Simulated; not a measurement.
# EuCo2Al9, PBE: a self-consistent calculation at fixed positions

Program: an electronic-structure code (development build), plane waves with its own PAW datasets. The cell is disordered. It was generated, and needn't be a real material.

## Input

Lengths are in Å, energies in eV and positions fractional. Keys for the starting density, mixing and convergence are left out.

```yaml
crystal:
  lattice:
    - [5.301672, 1.856013, -0.104399]
    - [-0.048078, 6.442066, 0.673861]
    - [0.300856, -0.916679, 6.08725]
  atoms:
    - { symbol: Eu, position: [0.150376, 0.290075, 0.727348] }
    - { symbol: Co, position: [0.770992, 0.132613, 0.451195] }
    - { symbol: Co, position: [0.892432, 0.800949, 0.182968] }
    - { symbol: Al, position: [0.436926, 0.944669, 0.415255] }
    - { symbol: Al, position: [0.810949, 0.458626, 0.270325] }
    - { symbol: Al, position: [0.384216, 0.677054, 0.129793] }
    - { symbol: Al, position: [0.093694, 0.092156, 0.144794] }
    - { symbol: Al, position: [0.71607, 0.689406, 0.66723] }
    - { symbol: Al, position: [0.61475, 0.393056, 0.852352] }
    - { symbol: Al, position: [0.862082, 0.989248, 0.827197] }
    - { symbol: Al, position: [0.265293, 0.710334, 0.707402] }
    - { symbol: Al, position: [0.516186, 0.133408, 0.095024] }
kpoints:
  mp_grid: { grid: [4, 3, 3], shift: [0.5, 0.0, 0.0] }
magnetization:
  spin_polarized: false
scf:
  occupations: { method: fermi_dirac }
  lower_state_search: "off"
hamiltonian:
  pseudopotentials: { kind: paw }
  xc: pbe
basis:
  ecutwfc: 420
```

## Result

- Free energy: -23846.8773 eV per cell, -1987.2398 eV per atom (its zero depends on the PAW datasets)
- Energy extrapolated to zero smearing: -23846.3727 eV per cell
- Valence electrons: 78
- k-points at the start of the run: 18
- Spin: not polarised

Electrons near each atom are the smooth valence density's integral over a sphere (radii in Å: Eu 1.40, Co 1.39, Al 1.40). The spheres may overlap, only waves up to 11 Å⁻¹ are summed, and the values aren't ionic charges.

| Atom | Electrons |
|---|---|
| Eu 1 | 14.91 |
| Co 2 | 16.60 |
| Co 3 | 16.57 |
| Al 4 | 2.41 |
| Al 5 | 2.22 |
| Al 6 | 2.22 |
| Al 7 | 2.50 |
| Al 8 | 2.27 |
| Al 9 | 2.46 |
| Al 10 | 2.53 |
| Al 11 | 2.20 |
| Al 12 | 2.40 |

Long-wave Fourier components of the smooth valence density, as its integral over the cell times exp(-iG·r), in electrons:

| h k l | d, Å | Re | Im |
|---|---|---|---|
| 0 0 1 | 6.157 | -7.60 | -4.91 |
| 0 1 0 | 6.133 | 13.3 | -8.64 |
| 1 0 0 | 5.323 | 18.7 | 15.2 |
| 1 1 0 | 4.860 | -2.48 | 14.9 |
| 0 1 -1 | 4.436 | -25.9 | 26.6 |
| 0 1 1 | 4.259 | 12.5 | 4.35 |
| 1 0 -1 | 4.041 | -18.8 | -4.99 |
| 1 0 1 | 4.012 | 22.2 | -11.9 |
| 1 1 -1 | 3.889 | -25.5 | 7.82 |
| 1 1 1 | 3.744 | 6.87 | -8.48 |
| 1 -1 0 | 3.504 | 9.08 | 10.8 |
| 1 2 0 | 3.123 | -1.86 | 7.46 |
| 0 0 2 | 3.078 | -9.02 | -5.60 |
| 1 -1 1 | 3.070 | 0.80 | -13.4 |

This state isn't known to be the ground state.
